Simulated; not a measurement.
# Sb2In2, a composed functional: a self-consistent calculation at fixed positions

Program: an electronic-structure code (development build), plane waves with its own PAW datasets. The cell is a crystal's, with a point defect. It was generated, and needn't be a real material.

## Input

Lengths are in Å, energies in eV and positions fractional. Keys for the starting density, mixing and convergence are left out.

```yaml
crystal:
  lattice:
    - [-3.190519, 6.266928, 3.219594]
    - [3.276204, 0.009503, 3.286272]
    - [3.33226, 3.22761, -0.046552]
  atoms:
    - { symbol: Sb, position: [0.996486, 0.058752, 0.962571] }
    - { symbol: In, position: [0.500178, 0.502876, 0.993545] }
    - { symbol: In, position: [0.134413, 0.416286, 0.217013] }
    - { symbol: Sb, position: [0.626116, 0.90268, 0.245293] }
kpoints:
  mp_grid: { grid: [3, 5, 5], shift: [0.5, 0.5, 0.0] }
magnetization:
  spin_polarized: false
scf:
  occupations: { method: fermi_dirac }
  lower_state_search: "off"
hamiltonian:
  pseudopotentials: { kind: paw }
  xc: { exchange: rpw86, correlation: lda }
basis:
  ecutwfc: 420
```

## Result

- Free energy: -24590.1888 eV per cell, -6147.5472 eV per atom (its zero depends on the PAW datasets)
- Energy extrapolated to zero smearing: -24590.1851 eV per cell
- Valence electrons: 56
- k-points at the start of the run: 38
- Spin: not polarised

Electrons near each atom are the smooth valence density's integral over a sphere (radii in Å: Sb 1.40, In 1.40). The spheres may overlap, only waves up to 11 Å⁻¹ are summed, and the values aren't ionic charges.

| Atom | Electrons |
|---|---|
| Sb 1 | 13.22 |
| In 2 | 11.58 |
| In 3 | 11.56 |
| Sb 4 | 13.24 |

Long-wave Fourier components of the smooth valence density, as its integral over the cell times exp(-iG·r), in electrons:

| h k l | d, Å | Re | Im |
|---|---|---|---|
| 1 0 0 | 7.375 | 0.12 | 1.20 |
| 0 1 0 | 3.968 | 1.63 | -2.17 |
| 0 1 1 | 3.968 | 1.68 | -3.40 |
| 1 0 1 | 3.913 | 3.09 | 2.70 |
| 0 0 1 | 3.828 | 21.6 | -16.7 |
| 1 1 1 | 3.755 | 22.0 | 18.3 |
| 1 -1 0 | 3.740 | 15.1 | 23.2 |
| 2 0 0 | 3.688 | 18.1 | -18.8 |
| 1 1 0 | 3.292 | -0.01 | 0.90 |
| 1 -1 -1 | 3.282 | -0.02 | 0.08 |
| 2 0 1 | 3.176 | -0.33 | 2.05 |
| 1 0 -1 | 3.043 | 1.23 | -4.04 |
| 2 1 1 | 2.947 | 0.30 | -1.88 |
| 2 -1 0 | 2.933 | -0.04 | 2.15 |

This state isn't known to be the ground state.
